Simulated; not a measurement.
# F6NaHoRb2, PBE: a self-consistent calculation at fixed positions

Program: an electronic-structure code (development build), plane waves with its own PAW datasets. The cell is a known structure type with other elements put in, at an estimated volume. It was generated, and needn't be a real material.

## Input

Lengths are in Å, energies in eV and positions fractional. Keys for the starting density, mixing and convergence are left out.

```yaml
crystal:
  lattice:
    - [0.0, 4.467024, 4.467024]
    - [4.467024, 0.0, 4.467024]
    - [4.467024, 4.467024, 0.0]
  atoms:
    - { symbol: F, position: [0.756, 0.244, 0.244] }
    - { symbol: F, position: [0.244, 0.756, 0.244] }
    - { symbol: F, position: [0.244, 0.756, 0.756] }
    - { symbol: F, position: [0.756, 0.244, 0.756] }
    - { symbol: F, position: [0.244, 0.244, 0.756] }
    - { symbol: F, position: [0.756, 0.756, 0.244] }
    - { symbol: Na, position: [0.5, 0.5, 0.5] }
    - { symbol: Ho, position: [0.0, 0.0, 0.0] }
    - { symbol: Rb, position: [0.25, 0.25, 0.25] }
    - { symbol: Rb, position: [0.75, 0.75, 0.75] }
kpoints:
  mp_grid: { grid: [4, 4, 4], shift: [0.0, 0.0, 0.0] }
magnetization:
  spin_polarized: false
scf:
  occupations: { method: gaussian, width: 0.0127 }
  lower_state_search: "off"
hamiltonian:
  pseudopotentials: { kind: paw }
  xc: pbe
basis:
  ecutwfc: 420
```

## Result

- Free energy: -24202.5232 eV per cell, -2420.2523 eV per atom (its zero depends on the PAW datasets)
- Energy extrapolated to zero smearing: -24202.5141 eV per cell
- Valence electrons: 90
- k-points at the start of the run: 8
- Spin: not polarised

Electrons near each atom are the smooth valence density's integral over a sphere (radii in Å: F 0.96, Na 1.40, Ho 1.40, Rb 1.40). The spheres may overlap, only waves up to 11 Å⁻¹ are summed, and the values aren't ionic charges.

| Atom | Electrons |
|---|---|
| F 1 | 6.71 |
| F 2 | 6.71 |
| F 3 | 6.71 |
| F 4 | 6.71 |
| F 5 | 6.71 |
| F 6 | 6.71 |
| Na 7 | 8.44 |
| Ho 8 | 19.09 |
| Rb 9 | 7.44 |
| Rb 10 | 7.44 |

Long-wave Fourier components of the smooth valence density, as its integral over the cell times exp(-iG·r), in electrons:

| h k l | d, Å | Re | Im |
|---|---|---|---|
| 0 0 1 | 5.158 | 11.0 | 0.00 |
| 0 1 0 | 5.158 | 11.0 | 0.00 |
| 1 0 0 | 5.158 | 11.0 | 0.00 |
| 1 1 1 | 5.158 | 11.0 | 0.00 |
| 0 1 1 | 4.467 | 24.9 | 0.00 |
| 1 0 1 | 4.467 | 24.9 | 0.00 |
| 1 1 0 | 4.467 | 24.9 | 0.00 |
| 0 1 -1 | 3.159 | 18.3 | 0.00 |
| 1 0 -1 | 3.159 | 18.3 | 0.00 |
| 1 1 2 | 3.159 | 18.3 | 0.00 |
| 1 -1 0 | 3.159 | 18.3 | 0.00 |
| 1 2 1 | 3.159 | 18.3 | 0.00 |
| 2 1 1 | 3.159 | 18.3 | 0.00 |
| 0 1 2 | 2.694 | 5.76 | 0.00 |

A later search on this cell and these settings reached a state 3.9 meV per atom lower, so the state above isn't the ground state.
